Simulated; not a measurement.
# Cs2InAgCl6, a composed functional: a self-consistent calculation at fixed positions

Program: an electronic-structure code (development build), plane waves with its own PAW datasets. The cell is a slab in vacuum. It was generated, and needn't be a real material.

## Input

Lengths are in Å, energies in eV and positions fractional. Keys for the starting density, mixing and convergence are left out.

```yaml
crystal:
  lattice:
    - [7.507083, 0.0, 0.0]
    - [3.586126, -6.617151, 0.0]
    - [0.0, 0.0, 17.238291]
  atoms:
    - { symbol: Cs, position: [0.44969, 0.451121, 0.211017] }
    - { symbol: Cs, position: [0.771707, 0.811958, 0.057732] }
    - { symbol: In, position: [0.137115, 0.108548, 0.140122] }
    - { symbol: Ag, position: [0.800855, 0.763007, 0.314754] }
    - { symbol: Cl, position: [0.954238, 0.445477, 0.217381] }
    - { symbol: Cl, position: [0.283603, 0.285192, 0.054922] }
    - { symbol: Cl, position: [0.291138, 0.794355, 0.049764] }
    - { symbol: Cl, position: [0.988, 0.966118, 0.229836] }
    - { symbol: Cl, position: [0.444038, 0.958814, 0.221376] }
    - { symbol: Cl, position: [0.816308, 0.263376, 0.045762] }
kpoints:
  mp_grid: { grid: [3, 3, 1], shift: [0.0, 0.5, 0.0] }
magnetization:
  spin_polarized: false
scf:
  occupations: { method: gaussian, width: 0.0131 }
  lower_state_search: "off"
hamiltonian:
  pseudopotentials: { kind: paw }
  xc: { exchange: { rpw86: 0.33, b88: 0.67 }, correlation: pbe }
basis:
  ecutwfc: 420
```

## Result

- Free energy: -31188.7502 eV per cell, -3118.8750 eV per atom (its zero depends on the PAW datasets)
- Energy extrapolated to zero smearing: -31188.7502 eV per cell
- Valence electrons: 92
- k-points at the start of the run: 5
- Spin: not polarised

Electrons near each atom are the smooth valence density's integral over a sphere (radii in Å: Cs 1.40, In 1.40, Ag 1.40, Cl 1.28). The spheres may overlap, only waves up to 11 Å⁻¹ are summed, and the values aren't ionic charges.

| Atom | Electrons |
|---|---|
| Cs 1 | 6.67 |
| Cs 2 | 6.67 |
| In 3 | 11.36 |
| Ag 4 | 17.73 |
| Cl 5 | 6.20 |
| Cl 6 | 6.18 |
| Cl 7 | 6.18 |
| Cl 8 | 6.22 |
| Cl 9 | 6.23 |
| Cl 10 | 6.16 |

Long-wave Fourier components of the smooth valence density, as its integral over the cell times exp(-iG·r), in electrons:

| h k l | d, Å | Re | Im |
|---|---|---|---|
| 0 0 1 | 17.238 | 34.2 | -65.0 |
| 0 0 2 | 8.619 | -18.1 | -25.5 |
| 0 1 0 | 6.617 | 12.2 | 8.72 |
| 1 0 0 | 6.600 | 13.0 | 6.05 |
| 1 1 0 | 6.458 | -14.6 | -6.10 |
| 0 1 1 | 6.178 | 15.4 | -20.2 |
| 0 1 -1 | 6.178 | -3.18 | -3.08 |
| 1 0 1 | 6.164 | 8.86 | -22.3 |
| 1 0 -1 | 6.164 | -4.22 | -1.34 |
| 1 1 1 | 6.048 | 2.55 | 3.55 |
| 1 1 -1 | 6.048 | 9.66 | -23.5 |
| 0 0 3 | 5.746 | 6.80 | 0.76 |
| 0 1 2 | 5.249 | -20.0 | -16.4 |
| 0 1 -2 | 5.249 | 17.2 | -2.93 |

This state isn't known to be the ground state.
